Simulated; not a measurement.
# BaAlGe3H3Ce2Co2, PBE: a self-consistent calculation at fixed positions

Program: an electronic-structure code (development build), plane waves with its own PAW datasets. The cell is a stack of two films. It was generated, and needn't be a real material.

## Input

Lengths are in Å, energies in eV and positions fractional. Keys for the starting density, mixing and convergence are left out.

```yaml
crystal:
  lattice:
    - [4.705347, -0.005437, -0.018852]
    - [-0.004925, 4.236596, 0.013504]
    - [-0.047158, 0.037291, 11.657647]
  atoms:
    - { symbol: Ba, position: [0.259078, 0.87882, 0.183712] }
    - { symbol: Al, position: [0.755192, 0.347359, 0.058149] }
    - { symbol: Ge, position: [0.648795, 0.368338, 0.308698] }
    - { symbol: H, position: [0.091213, 0.370828, 0.074106] }
    - { symbol: Ce, position: [0.992625, 0.462075, 0.56854] }
    - { symbol: Ce, position: [0.491397, 0.0038, 0.948541] }
    - { symbol: H, position: [0.001501, 0.967686, 0.473193] }
    - { symbol: H, position: [0.513544, 0.46612, 0.461913] }
    - { symbol: Ge, position: [0.006486, 0.496062, 0.837311] }
    - { symbol: Ge, position: [0.478871, 0.952557, 0.661277] }
    - { symbol: Co, position: [0.496652, 0.439159, 0.752616] }
    - { symbol: Co, position: [0.963253, 0.994999, 0.746809] }
kpoints:
  mp_grid: { grid: [4, 4, 2], shift: [0.5, 0.5, 0.0] }
magnetization:
  spin_polarized: false
scf:
  occupations: { method: fermi_dirac }
  lower_state_search: "off"
hamiltonian:
  pseudopotentials: { kind: paw }
  xc: pbe
basis:
  ecutwfc: 420
```

## Result

- Free energy: -42821.9165 eV per cell, -3568.4930 eV per atom (its zero depends on the PAW datasets)
- Energy extrapolated to zero smearing: -42821.6470 eV per cell
- Valence electrons: 116
- k-points at the start of the run: 16
- Spin: not polarised

Electrons near each atom are the smooth valence density's integral over a sphere (radii in Å: Ba 1.40, Al 1.40, Ge 1.40, H 0.66, Ce 1.40, Co 1.39). The spheres may overlap, only waves up to 11 Å⁻¹ are summed, and the values aren't ionic charges.

| Atom | Electrons |
|---|---|
| Ba 1 | 7.48 |
| Al 2 | 2.57 |
| Ge 3 | 12.65 |
| H 4 | 0.71 |
| Ce 5 | 9.23 |
| Ce 6 | 9.54 |
| H 7 | 0.60 |
| H 8 | 0.58 |
| Ge 9 | 13.06 |
| Ge 10 | 13.03 |
| Co 11 | 16.70 |
| Co 12 | 16.73 |

Long-wave Fourier components of the smooth valence density, as its integral over the cell times exp(-iG·r), in electrons:

| h k l | d, Å | Re | Im |
|---|---|---|---|
| 0 0 1 | 11.657 | 0.59 | 41.7 |
| 0 0 2 | 5.829 | -39.6 | 0.08 |
| 1 0 0 | 4.705 | -6.91 | 5.59 |
| 1 0 -1 | 4.375 | -1.60 | -11.8 |
| 1 0 1 | 4.351 | 3.11 | 1.95 |
| 0 1 0 | 4.237 | -4.08 | -10.1 |
| 0 1 1 | 3.990 | 1.39 | 6.19 |
| 0 1 -1 | 3.974 | 5.22 | -1.91 |
| 0 0 3 | 3.886 | 6.43 | -10.9 |
| 1 0 -2 | 3.676 | 13.9 | -9.86 |
| 1 0 2 | 3.647 | -4.72 | 0.43 |
| 0 1 2 | 3.437 | 11.6 | -12.7 |
| 0 1 -2 | 3.417 | -5.60 | 23.2 |
| 1 -1 0 | 3.152 | -8.43 | -11.4 |

This state isn't known to be the ground state.
